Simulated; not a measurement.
# Na4HgP2, PBE: a self-consistent calculation at fixed positions

Program: an electronic-structure code (development build), plane waves with its own PAW datasets. The cell is disordered. It was generated, and needn't be a real material.

## Input

Lengths are in Å, energies in eV and positions fractional. Keys for the starting density, mixing and convergence are left out.

```yaml
crystal:
  lattice:
    - [5.647557, -0.429737, 0.366636]
    - [-0.367382, 5.787258, -1.484539]
    - [0.805523, 0.062897, 6.367005]
  atoms:
    - { symbol: Na, position: [0.905643, 0.181908, 0.159625] }
    - { symbol: Na, position: [0.475682, 0.314377, 0.91491] }
    - { symbol: Hg, position: [0.051992, 0.138743, 0.598952] }
    - { symbol: P, position: [0.577969, 0.822026, 0.907378] }
    - { symbol: P, position: [0.996895, 0.686775, 0.361717] }
    - { symbol: Na, position: [0.066107, 0.664385, 0.846704] }
    - { symbol: Na, position: [0.509755, 0.861076, 0.466201] }
kpoints:
  mp_grid: { grid: [3, 3, 3], shift: [0.5, 0.5, 0.0] }
magnetization:
  spin_polarized: false
scf:
  occupations: { method: fermi_dirac }
  lower_state_search: "off"
hamiltonian:
  pseudopotentials: { kind: paw }
  xc: pbe
basis:
  ecutwfc: 420
```

## Result

- Free energy: -21270.5848 eV per cell, -3038.6550 eV per atom (its zero depends on the PAW datasets)
- Energy extrapolated to zero smearing: -21270.5177 eV per cell
- Valence electrons: 66
- k-points at the start of the run: 14
- Spin: not polarised

Electrons near each atom are the smooth valence density's integral over a sphere (radii in Å: Na 1.40, Hg 1.40, P 1.39). The spheres may overlap, only waves up to 11 Å⁻¹ are summed, and the values aren't ionic charges.

| Atom | Electrons |
|---|---|
| Na 1 | 8.23 |
| Na 2 | 8.21 |
| Hg 3 | 18.53 |
| P 4 | 4.09 |
| P 5 | 4.06 |
| Na 6 | 8.25 |
| Na 7 | 8.24 |

Long-wave Fourier components of the smooth valence density, as its integral over the cell times exp(-iG·r), in electrons:

| h k l | d, Å | Re | Im |
|---|---|---|---|
| 0 0 1 | 6.145 | -5.53 | 11.8 |
| 0 1 0 | 5.770 | 12.6 | -7.61 |
| 1 0 0 | 5.541 | 14.8 | -3.14 |
| 0 1 -1 | 4.769 | -15.9 | -0.51 |
| 1 0 1 | 4.482 | 0.38 | 7.49 |
| 1 -1 0 | 4.235 | 4.48 | 11.1 |
| 1 -1 1 | 4.069 | -0.65 | -4.45 |
| 1 0 -1 | 3.825 | -15.9 | 1.15 |
| 0 1 1 | 3.805 | -12.3 | -2.53 |
| 1 1 0 | 3.794 | 4.07 | -7.78 |
| 1 1 -1 | 3.285 | 7.55 | 21.8 |
| 1 1 1 | 3.175 | 0.21 | 19.1 |
| 1 -1 -1 | 3.100 | -11.8 | -17.6 |
| 0 0 2 | 3.073 | 8.64 | 0.31 |

This state isn't known to be the ground state.
